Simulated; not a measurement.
# F12Sb6MnTe8Sn2, PBE: a self-consistent calculation at fixed positions

Program: an electronic-structure code (development build), plane waves with its own PAW datasets. The cell is a stack of two films. It was generated, and needn't be a real material.

## Input

Lengths are in Å, energies in eV and positions fractional. Keys for the starting density, mixing and convergence are left out.

```yaml
crystal:
  lattice:
    - [5.034097, 0.024085, -0.01475]
    - [-2.29805, 4.280324, -0.018054]
    - [-0.099402, -0.198359, 33.677118]
  atoms:
    - { symbol: F, position: [0.628844, 0.239147, 0.126338] }
    - { symbol: F, position: [0.081911, 0.115591, 0.080873] }
    - { symbol: F, position: [0.797323, 0.283362, 0.218077] }
    - { symbol: F, position: [0.472829, 0.31202, 0.305185] }
    - { symbol: Sb, position: [0.50291, 0.006999, 0.186525] }
    - { symbol: Sb, position: [0.217616, 0.330311, 0.019716] }
    - { symbol: F, position: [0.37058, 0.754194, 0.239876] }
    - { symbol: F, position: [0.901767, 0.83078, 0.282818] }
    - { symbol: Mn, position: [0.858975, 0.676163, 0.104157] }
    - { symbol: F, position: [0.211816, 0.733576, 0.144657] }
    - { symbol: F, position: [0.500842, 0.606129, 0.062393] }
    - { symbol: F, position: [0.293636, 0.201905, 0.194356] }
    - { symbol: F, position: [0.443908, 0.155536, 0.012053] }
    - { symbol: F, position: [0.700248, 0.812922, 0.163083] }
    - { symbol: F, position: [0.020917, 0.542708, 0.043693] }
    - { symbol: Sb, position: [0.468104, 0.275405, 0.452163] }
    - { symbol: Sb, position: [0.135463, 0.5968, 0.781772] }
    - { symbol: Sb, position: [0.46877, 0.269033, 0.586703] }
    - { symbol: Sb, position: [0.138891, 0.611012, 0.914903] }
    - { symbol: Te, position: [0.133406, 0.593324, 0.497075] }
    - { symbol: Te, position: [0.795669, 0.932908, 0.828128] }
    - { symbol: Te, position: [0.802931, 0.928406, 0.538652] }
    - { symbol: Te, position: [0.478256, 0.266508, 0.867995] }
    - { symbol: Sn, position: [0.136073, 0.593008, 0.355172] }
    - { symbol: Sn, position: [0.808751, 0.929866, 0.683598] }
    - { symbol: Te, position: [0.131553, 0.588408, 0.636193] }
    - { symbol: Te, position: [0.796582, 0.931719, 0.963752] }
    - { symbol: Te, position: [0.800916, 0.932198, 0.404326] }
    - { symbol: Te, position: [0.470625, 0.26563, 0.732026] }
kpoints:
  mp_grid: { grid: [4, 4, 1], shift: [0.0, 0.5, 0.0] }
magnetization:
  spin_polarized: false
scf:
  occupations: { method: gaussian, width: 0.1083 }
  lower_state_search: "off"
hamiltonian:
  pseudopotentials: { kind: paw }
  xc: pbe
basis:
  ecutwfc: 420
```

## Result

- Free energy: -120381.8786 eV per cell, -4151.0993 eV per atom (its zero depends on the PAW datasets)
- Energy extrapolated to zero smearing: -120381.7786 eV per cell
- Valence electrons: 345
- k-points at the start of the run: 8
- Spin: not polarised

Electrons near each atom are the smooth valence density's integral over a sphere (radii in Å: F 0.96, Sb 1.40, Mn 1.40, Te 1.40, Sn 1.40). The spheres may overlap, only waves up to 11 Å⁻¹ are summed, and the values aren't ionic charges.

| Atom | Electrons |
|---|---|
| F 1 | 6.66 |
| F 2 | 6.65 |
| F 3 | 6.75 |
| F 4 | 6.45 |
| Sb 5 | 14.38 |
| Sb 6 | 13.90 |
| F 7 | 6.58 |
| F 8 | 6.41 |
| Mn 9 | 13.96 |
| F 10 | 6.71 |
| F 11 | 6.71 |
| F 12 | 6.81 |
| F 13 | 6.85 |
| F 14 | 6.77 |
| F 15 | 6.74 |
| Sb 16 | 12.81 |
| Sb 17 | 12.81 |
| Sb 18 | 12.80 |
| Sb 19 | 12.81 |
| Te 20 | 13.96 |
| Te 21 | 13.94 |
| Te 22 | 13.93 |
| Te 23 | 13.96 |
| Sn 24 | 11.75 |
| Sn 25 | 11.96 |
| Te 26 | 13.97 |
| Te 27 | 14.01 |
| Te 28 | 13.99 |
| Te 29 | 13.97 |

Long-wave Fourier components of the smooth valence density, as its integral over the cell times exp(-iG·r), in electrons:

| h k l | d, Å | Re | Im |
|---|---|---|---|
| 0 0 1 | 33.675 | 23.6 | -4.49 |
| 0 0 2 | 16.837 | 15.2 | -23.2 |
| 0 0 3 | 11.225 | -22.8 | -14.1 |
| 0 0 4 | 8.419 | -4.95 | 4.18 |
| 0 0 5 | 6.735 | 9.46 | -3.03 |
| 0 0 6 | 5.612 | 11.7 | -13.7 |
| 0 0 7 | 4.811 | -1.46 | -7.34 |
| 1 0 0 | 4.447 | -1.35 | -0.15 |
| 1 0 -1 | 4.414 | -3.09 | -8.72 |
| 1 0 1 | 4.402 | 4.05 | 4.72 |
| 1 0 -2 | 4.311 | 16.6 | -10.2 |
| 0 1 0 | 4.291 | 1.89 | 6.99 |
| 1 0 2 | 4.288 | 19.6 | 2.44 |
| 0 1 -1 | 4.263 | -8.48 | 6.00 |

This state isn't known to be the ground state.
